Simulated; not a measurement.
# Se8V4Cu3, a composed functional: a self-consistent calculation at fixed positions

Program: an electronic-structure code (development build), plane waves with its own PAW datasets. The cell is a known structure type with other elements put in, at an estimated volume. It was generated, and needn't be a real material.

## Input

Lengths are in Å, energies in eV and positions fractional. Keys for the starting density, mixing and convergence are left out.

```yaml
crystal:
  lattice:
    - [0.0, 0.0, 7.069301]
    - [-2.057807, -6.608888, -3.53465]
    - [6.160284, 0.0, 3.53465]
  atoms:
    - { symbol: Se, position: [0.7534, 0.7667, 0.2599] }
    - { symbol: Se, position: [0.755, 0.766, 0.7608] }
    - { symbol: Se, position: [0.2502, 0.766, 0.7608] }
    - { symbol: Se, position: [0.7532, 0.2649, 0.7585] }
    - { symbol: Se, position: [0.2697, 0.8134, 0.274] }
    - { symbol: V, position: [0.5242, 0.0099, 0.9615] }
    - { symbol: Cu, position: [0.3412, 0.5688, 0.8864] }
    - { symbol: Se, position: [0.7325, 0.2178, 0.2434] }
    - { symbol: Se, position: [0.2419, 0.2178, 0.2434] }
    - { symbol: V, position: [0.5232, 0.01, 0.528] }
    - { symbol: V, position: [0.9588, 0.01, 0.528] }
    - { symbol: Se, position: [0.2379, 0.2186, 0.7428] }
    - { symbol: Cu, position: [0.8855, 0.5688, 0.342] }
    - { symbol: Cu, position: [0.3413, 0.5688, 0.342] }
    - { symbol: V, position: [0.0, 0.0, 0.0] }
kpoints:
  mp_grid: { grid: [3, 3, 3], shift: [0.0, 0.0, 0.5] }
magnetization:
  spin_polarized: false
scf:
  occupations: { method: fermi_dirac }
  lower_state_search: "off"
hamiltonian:
  pseudopotentials: { kind: paw }
  xc:
    exchange: { pbe: { weight: 1.0, kappa: 0.83, mu: 0.18 } }
    correlation: pbe
basis:
  ecutwfc: 420
```

## Result

- Free energy: -75024.2639 eV per cell, -5001.6176 eV per atom (its zero depends on the PAW datasets)
- Energy extrapolated to zero smearing: -75024.0743 eV per cell
- Valence electrons: 237
- k-points at the start of the run: 10
- Spin: not polarised

Electrons near each atom are the smooth valence density's integral over a sphere (radii in Å: Se 1.40, V 1.40, Cu 1.40). The spheres may overlap, only waves up to 11 Å⁻¹ are summed, and the values aren't ionic charges.

| Atom | Electrons |
|---|---|
| Se 1 | 15.21 |
| Se 2 | 15.20 |
| Se 3 | 15.20 |
| Se 4 | 15.11 |
| Se 5 | 15.22 |
| V 6 | 12.26 |
| Cu 7 | 18.58 |
| Se 8 | 15.14 |
| Se 9 | 15.14 |
| V 10 | 12.24 |
| V 11 | 12.24 |
| Se 12 | 15.15 |
| Cu 13 | 18.57 |
| Cu 14 | 18.57 |
| V 15 | 12.17 |

Long-wave Fourier components of the smooth valence density, as its integral over the cell times exp(-iG·r), in electrons:

| h k l | d, Å | Re | Im |
|---|---|---|---|
| 0 1 0 | 6.609 | 15.4 | 19.7 |
| 0 0 1 | 5.882 | -5.69 | -11.0 |
| 1 0 0 | 5.859 | -6.46 | -11.5 |
| 1 -1 1 | 5.859 | -6.46 | 11.5 |
| 0 1 -1 | 5.234 | -2.27 | -18.2 |
| 1 0 1 | 5.214 | -2.36 | -17.2 |
| 1 -1 0 | 5.214 | -2.36 | 17.2 |
| 0 1 1 | 3.861 | 10.6 | 9.64 |
| 1 -2 1 | 3.855 | 10.5 | -10.2 |
| 1 1 0 | 3.855 | 10.5 | 10.2 |
| 1 0 -1 | 3.551 | -12.6 | -1.36 |
| 1 -1 2 | 3.551 | -12.6 | 1.36 |
| 2 -1 1 | 3.535 | -12.7 | 0.00 |
| 0 2 -1 | 3.335 | 8.05 | 12.8 |

This state isn't known to be the ground state.
